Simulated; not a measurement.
# Si6Yb8, a composed functional: a self-consistent calculation at fixed positions

Program: an electronic-structure code (development build), plane waves with its own PAW datasets. The cell is a known structure type with other elements put in, then strained and with its atoms displaced. It was generated, and needn't be a real material.

## Input

Lengths are in Å, energies in eV and positions fractional. Keys for the starting density, mixing and convergence are left out.

```yaml
crystal:
  lattice:
    - [-3.986582, 4.103204, 4.07094]
    - [4.086777, -4.113239, 4.181171]
    - [4.037348, 4.164006, -4.080975]
  atoms:
    - { symbol: Si, position: [0.250028, 0.616681, 0.37925] }
    - { symbol: Si, position: [0.374818, 0.236148, 0.614894] }
    - { symbol: Si, position: [0.752723, 0.872524, 0.127285] }
    - { symbol: Si, position: [0.115648, 0.741868, 0.868529] }
    - { symbol: Si, position: [0.624821, 0.371298, 0.244315] }
    - { symbol: Si, position: [0.873235, 0.125065, 0.754368] }
    - { symbol: Yb, position: [0.151261, 0.149945, 0.148598] }
    - { symbol: Yb, position: [0.860241, 0.497673, 0.997404] }
    - { symbol: Yb, position: [0.502715, 0.001331, 0.350772] }
    - { symbol: Yb, position: [0.006885, 0.860733, 0.502991] }
    - { symbol: Yb, position: [0.344148, 0.48079, 0.996003] }
    - { symbol: Yb, position: [0.65509, 0.649801, 0.653876] }
    - { symbol: Yb, position: [0.004283, 0.365804, 0.514803] }
    - { symbol: Yb, position: [0.490877, 0.994624, 0.844685] }
kpoints:
  mp_grid: { grid: [3, 3, 3], shift: [0.0, 0.0, 0.0] }
magnetization:
  spin_polarized: false
scf:
  occupations: { method: fermi_dirac, width: 0.0762 }
  lower_state_search: "off"
hamiltonian:
  pseudopotentials: { kind: paw }
  xc:
    exchange: { pbe: { weight: 1.0, kappa: 1.129, mu: 0.2309 } }
    correlation: pbe
basis:
  ecutwfc: 420
```

## Result

- Free energy: -114382.7775 eV per cell, -8170.1984 eV per atom (its zero depends on the PAW datasets)
- Energy extrapolated to zero smearing: -114382.5436 eV per cell
- Valence electrons: 216
- k-points at the start of the run: 14
- Spin: not polarised

Electrons near each atom are the smooth valence density's integral over a sphere (radii in Å: Si 1.40, Yb 1.40). The spheres may overlap, only waves up to 11 Å⁻¹ are summed, and the values aren't ionic charges.

| Atom | Electrons |
|---|---|
| Si 1 | 3.49 |
| Si 2 | 3.52 |
| Si 3 | 3.44 |
| Si 4 | 3.56 |
| Si 5 | 3.49 |
| Si 6 | 3.53 |
| Yb 7 | 22.26 |
| Yb 8 | 22.27 |
| Yb 9 | 22.24 |
| Yb 10 | 22.26 |
| Yb 11 | 22.24 |
| Yb 12 | 22.24 |
| Yb 13 | 22.27 |
| Yb 14 | 22.25 |

Long-wave Fourier components of the smooth valence density, as its integral over the cell times exp(-iG·r), in electrons:

| h k l | d, Å | Re | Im |
|---|---|---|---|
| 0 1 0 | 5.860 | -0.38 | -2.04 |
| 0 1 -1 | 5.847 | -0.46 | -1.15 |
| 1 0 0 | 5.832 | 2.32 | -3.21 |
| 0 0 1 | 5.830 | -0.13 | 4.13 |
| 1 -1 0 | 5.758 | -0.83 | -2.07 |
| 1 0 -1 | 5.718 | 1.18 | -2.85 |
| 1 -1 1 | 4.133 | 1.72 | -0.68 |
| 1 1 -1 | 4.125 | -5.27 | 1.85 |
| 1 -1 -1 | 4.061 | 2.16 | 1.73 |
| 1 1 0 | 3.393 | -47.0 | -27.7 |
| 1 0 1 | 3.389 | -40.4 | -27.4 |
| 0 2 -1 | 3.384 | 38.4 | -25.8 |
| 0 1 1 | 3.374 | -43.0 | -32.5 |
| 0 1 -2 | 3.367 | -40.7 | -31.7 |

This state isn't known to be the ground state.
